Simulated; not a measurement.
# Pd2Gd, HSE06: a self-consistent calculation at fixed positions

Program: an electronic-structure code (development build), plane waves with its own PAW datasets. The cell is strained, with displaced atoms. It was generated, and needn't be a real material.

## Input

Lengths are in Å, energies in eV and positions fractional. Keys for the starting density, mixing and convergence are left out.

```yaml
crystal:
  lattice:
    - [-0.015634, 4.204628, 0.014169]
    - [4.149638, -0.015634, 0.10331]
    - [1.942225, 2.077384, -4.922112]
  atoms:
    - { symbol: Pd, position: [0.747364, 0.229431, 0.52584], spin: 1.0 }
    - { symbol: Pd, position: [0.264966, 0.734546, 0.473417], spin: 1.0 }
    - { symbol: Gd, position: [0.999992, 0.005745, 0.017798], spin: 7.0 }
kpoints:
  mp_grid: { grid: [3, 3, 2], shift: [0, 0, 0] }
magnetization:
  spin_polarized: true
scf:
  occupations: { method: fermi_dirac }
hamiltonian:
  pseudopotentials: { kind: paw }
  xc: hse06
basis:
  ecutwfc: 420
```

## Result

The hybrid ran on the mesh above. Its free energy and density were then corrected to a 5×5×4 mesh, by adding the change that a PBE run showed between the two meshes.

- Free energy: -23286.2754 eV per cell, -7762.0918 eV per atom (its zero depends on the PAW datasets)
- Valence electrons: 54
- k-points at the start of the run: 10
- Spin: collinear
- Total spin moment of the cell: about 7.7 μB

Electrons near each atom are the smooth valence density's integral over a sphere (radii in Å: Pd 1.40, Gd 1.40). The spheres may overlap, only waves up to 11 Å⁻¹ are summed, and the values aren't ionic charges. The spin moments are the program's own, from other spheres that don't overlap.

| Atom | Electrons | Spin moment, μB |
|---|---|---|
| Pd 1 | 17.12 | -0.02 |
| Pd 2 | 17.12 | -0.02 |
| Gd 3 | 15.41 | 7.27 |

Long-wave Fourier components of the smooth valence density, as its integral over the cell times exp(-iG·r), in electrons:

| h k l | d, Å | Re | Im |
|---|---|---|---|
| 0 0 1 | 4.976 | -16.3 | -1.66 |
| 0 1 0 | 3.897 | 12.8 | -0.38 |
| 1 0 0 | 3.883 | 10.8 | 0.07 |
| 1 0 1 | 3.863 | 9.18 | -1.27 |
| 0 1 1 | 3.761 | 16.0 | -1.31 |
| 1 -1 0 | 2.963 | -12.5 | 3.87 |
| 1 1 1 | 2.941 | -12.7 | -3.27 |
| 0 1 -1 | 2.656 | 5.41 | 0.29 |
| 1 0 -1 | 2.613 | 13.5 | 0.83 |
| 1 0 2 | 2.595 | 14.3 | -2.18 |
| 1 -1 1 | 2.581 | 29.0 | -3.67 |
| 1 1 0 | 2.578 | 29.3 | 1.16 |
| 0 1 2 | 2.529 | 2.33 | -2.98 |
| 1 -1 -1 | 2.513 | 27.9 | -1.70 |

This state isn't known to be the ground state.
